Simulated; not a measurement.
# NiHf2O2, LDA with spin-orbit coupling: a self-consistent calculation at fixed positions

Program: an electronic-structure code (development build), plane waves with its own PAW datasets. The cell is a known structure type with other elements put in, then strained and with its atoms displaced. It was generated, and needn't be a real material.

## Input

Lengths are in Å, energies in eV and positions fractional. Keys for the starting density, mixing and convergence are left out.

```yaml
crystal:
  lattice:
    - [-0.009191, 3.002601, -0.008925]
    - [4.08172, -0.01238, 0.007961]
    - [2.026665, 1.509604, -4.957591]
  atoms:
    - { symbol: Ni, position: [0.984484, 0.478588, 0.001683], spin: 2, spin_axis: [-0.97755, -0.1869, -0.09733] }
    - { symbol: Hf, position: [0.298003, 0.799659, 0.406959] }
    - { symbol: Hf, position: [0.721232, 0.218688, 0.578158] }
    - { symbol: O, position: [0.354334, 0.336409, 0.295873] }
    - { symbol: O, position: [0.658794, 0.641346, 0.728147] }
kpoints:
  mp_grid: { grid: [6, 5, 4], shift: [0.5, 0.5, 0.5] }
magnetization:
  noncollinear: true
  spin_orbit: true
scf:
  occupations: { method: fermi_dirac }
hamiltonian:
  pseudopotentials: { kind: paw_fr }
  xc: lda
basis:
  ecutwfc: 420
```

## Result

- Free energy: -37872.9889 eV per cell, -7574.5978 eV per atom (its zero depends on the PAW datasets)
- Energy extrapolated to zero smearing: -37872.9336 eV per cell
- Valence electrons: 82
- k-points at the start of the run: 120
- Spin: spinor wavefunctions
- Total spin moment of the cell: about (-0.3, -0.1, 0.0) μB

Electrons near each atom are the smooth valence density's integral over a sphere (radii in Å: Ni 1.38, Hf 1.40, O 0.95). The spheres may overlap, only waves up to 11 Å⁻¹ are summed, and the values aren't ionic charges. The spin moments are the program's own, under a smooth weight round each atom that overlaps its neighbours', so an atom can show some of a neighbour's spin and they needn't add up to the total.

| Atom | Electrons | Spin moment (x, y, z), μB |
|---|---|---|
| Ni 1 | 17.81 | -0.28, -0.05, -0.02 |
| Hf 2 | 24.87 | 0.00, 0.00, 0.00 |
| Hf 3 | 24.93 | 0.00, 0.00, 0.00 |
| O 4 | 5.88 | -0.03, -0.01, 0.00 |
| O 5 | 5.78 | -0.03, -0.01, 0.00 |

Long-wave Fourier components of the smooth valence density, as its integral over the cell times exp(-iG·r), in electrons:

| h k l | d, Å | Re | Im |
|---|---|---|---|
| 0 0 1 | 4.957 | -24.0 | -1.78 |
| 0 1 0 | 3.779 | -10.4 | -2.96 |
| 0 1 1 | 3.769 | -10.3 | -1.96 |
| 1 0 1 | 2.878 | -2.17 | 1.94 |
| 1 0 0 | 2.869 | 0.48 | 2.02 |
| 0 1 -1 | 2.573 | -27.4 | 1.54 |
| 0 1 2 | 2.564 | -28.5 | -2.79 |
| 0 0 2 | 2.478 | 20.0 | 2.18 |
| 1 -1 0 | 2.426 | -34.2 | -0.31 |
| 1 1 1 | 2.412 | -33.7 | -0.90 |
| 1 0 2 | 2.229 | 37.5 | 0.44 |
| 1 0 -1 | 2.216 | 36.6 | -0.59 |
| 1 -1 1 | 2.185 | 10.1 | 1.79 |
| 1 -1 -1 | 2.173 | 10.4 | -0.76 |

This state isn't known to be the ground state.
